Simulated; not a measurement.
# Ag2Be4, a composed functional: a self-consistent calculation at fixed positions

Program: an electronic-structure code (development build), plane waves with its own PAW datasets. The cell is a known structure type with other elements put in, at an estimated volume, with no exact symmetry. It was generated, and needn't be a real material.

## Input

Lengths are in Å, energies in eV and positions fractional. Keys for the starting density, mixing and convergence are left out.

```yaml
crystal:
  lattice:
    - [-0.01200119, 3.23670331, 3.27015485]
    - [3.16584904, 0.00520876, 3.25294491]
    - [3.13116687, 3.18481119, 0.03988993]
  atoms:
    - { symbol: Ag, position: [0.982161, 0.034712, 0.974055] }
    - { symbol: Ag, position: [0.252897, 0.285922, 0.189444] }
    - { symbol: Be, position: [0.625901, 0.617627, 0.637186] }
    - { symbol: Be, position: [0.108166, 0.651338, 0.60802] }
    - { symbol: Be, position: [0.637759, 0.610162, 0.119658] }
    - { symbol: Be, position: [0.641155, 0.124421, 0.605004] }
kpoints:
  mp_grid: { grid: [3, 3, 3], shift: [0, 0, 0] }
magnetization:
  spin_polarized: false
scf:
  occupations: { method: gaussian, width: 0.0281 }
hamiltonian:
  pseudopotentials: { kind: paw }
  xc: { preset: r2scan0, exx: 0.104 }
basis:
  ecutwfc: 500
```

## Result

The hybrid ran on the mesh above. Its free energy and density were then corrected to a 5×5×5 mesh, by adding the change that an r2SCAN run showed between the two meshes.

- Free energy: -15580.2814 eV per cell, -2596.7136 eV per atom (its zero depends on the PAW datasets)
- Valence electrons: 46
- k-points at the start of the run: 14
- Spin: not polarised

Electrons near each atom are the smooth valence density's integral over a sphere (radii in Å: Ag 1.40, Be 1.31). The spheres may overlap, only waves up to 11 Å⁻¹ are summed, and the values aren't ionic charges.

| Atom | Electrons |
|---|---|
| Ag 1 | 18.36 |
| Ag 2 | 18.36 |
| Be 3 | 2.12 |
| Be 4 | 2.09 |
| Be 5 | 2.13 |
| Be 6 | 2.11 |

Long-wave Fourier components of the smooth valence density, as its integral over the cell times exp(-iG·r), in electrons:

| h k l | d, Å | Re | Im |
|---|---|---|---|
| 1 0 0 | 3.727 | 12.9 | -11.3 |
| 1 1 1 | 3.708 | 11.2 | 13.6 |
| 0 1 0 | 3.701 | 9.53 | -15.8 |
| 0 0 1 | 3.647 | 18.1 | -9.72 |
| 1 1 0 | 3.241 | 0.47 | 1.81 |
| 1 0 1 | 3.208 | 0.19 | -1.11 |
| 0 1 1 | 3.154 | -0.13 | -2.75 |
| 2 1 1 | 2.300 | 19.7 | 2.79 |
| 1 2 1 | 2.269 | 19.4 | -2.43 |
| 1 -1 0 | 2.266 | 18.8 | 5.08 |
| 0 1 -1 | 2.260 | 17.0 | -9.16 |
| 1 0 -1 | 2.252 | 18.6 | -4.28 |
| 1 1 2 | 2.232 | 17.7 | 6.88 |
| 2 2 1 | 1.958 | 7.17 | -8.41 |

This state isn't known to be the ground state.
